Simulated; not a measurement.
# SnB2O6Hf, B3LYP: a self-consistent calculation at fixed positions

Program: an electronic-structure code (development build), plane waves with its own PAW datasets. The cell is a known structure type with other elements put in, at an estimated volume. It was generated, and needn't be a real material.

## Input

Lengths are in Å, energies in eV and positions fractional. Keys for the starting density, mixing and convergence are left out.

```yaml
crystal:
  lattice:
    - [2.387521, 4.135306, 0.0]
    - [-2.387521, 4.135306, 0.0]
    - [-2.387521, 1.378432, 5.04861]
  atoms:
    - { symbol: Sn, position: [0.5, 0.0, 0.5] }
    - { symbol: B, position: [0.27, 0.46, 0.81] }
    - { symbol: B, position: [0.73, 0.54, 0.19] }
    - { symbol: O, position: [0.524, 0.243, 0.735] }
    - { symbol: O, position: [0.233, 0.789, 0.735] }
    - { symbol: O, position: [0.978, 0.498, 0.735] }
    - { symbol: O, position: [0.476, 0.757, 0.265] }
    - { symbol: O, position: [0.767, 0.211, 0.265] }
    - { symbol: O, position: [0.022, 0.502, 0.265] }
    - { symbol: Hf, position: [0.0, 0.0, 0.0] }
kpoints:
  mp_grid: { grid: [3, 3, 2], shift: [0, 0, 0] }
magnetization:
  spin_polarized: false
scf:
  occupations: { method: fermi_dirac, width: 0.068 }
hamiltonian:
  pseudopotentials: { kind: paw }
  xc: b3lyp
basis:
  ecutwfc: 420
```

## Result

The hybrid ran on the mesh above. Its free energy and density were then corrected to a 5×5×4 mesh, by adding the change that a BLYP run showed between the two meshes.

- Free energy: -25507.4193 eV per cell, -2550.7419 eV per atom (its zero depends on the PAW datasets)
- Valence electrons: 82
- k-points at the start of the run: 10
- Spin: not polarised

Electrons near each atom are the smooth valence density's integral over a sphere (radii in Å: Sn 1.40, B 1.15, O 0.95, Hf 1.40). The spheres may overlap, only waves up to 11 Å⁻¹ are summed, and the values aren't ionic charges.

| Atom | Electrons |
|---|---|
| Sn 1 | 12.53 |
| B 2 | 5.62 |
| B 3 | 5.62 |
| O 4 | 5.98 |
| O 5 | 5.98 |
| O 6 | 5.98 |
| O 7 | 5.98 |
| O 8 | 5.98 |
| O 9 | 5.98 |
| Hf 10 | 24.02 |

Long-wave Fourier components of the smooth valence density, as its integral over the cell times exp(-iG·r), in electrons:

| h k l | d, Å | Re | Im |
|---|---|---|---|
| 0 0 1 | 5.049 | 9.12 | 0.00 |
| 1 1 0 | 3.989 | 10.9 | 0.00 |
| 0 1 1 | 3.989 | 10.9 | 0.00 |
| 1 0 0 | 3.989 | 10.9 | 0.00 |
| 0 1 0 | 3.629 | 18.5 | 0.00 |
| 1 0 -1 | 3.629 | 18.5 | 0.00 |
| 1 1 1 | 3.629 | 18.5 | 0.00 |
| 1 1 -1 | 2.793 | 32.0 | 0.00 |
| 0 1 2 | 2.793 | 32.0 | 0.00 |
| 1 0 1 | 2.793 | 32.0 | 0.00 |
| 0 0 2 | 2.524 | -2.70 | 0.00 |
| 0 1 -1 | 2.444 | 7.40 | 0.00 |
| 1 0 -2 | 2.444 | 7.40 | 0.00 |
| 1 1 2 | 2.444 | 7.40 | 0.00 |

This state isn't known to be the ground state.
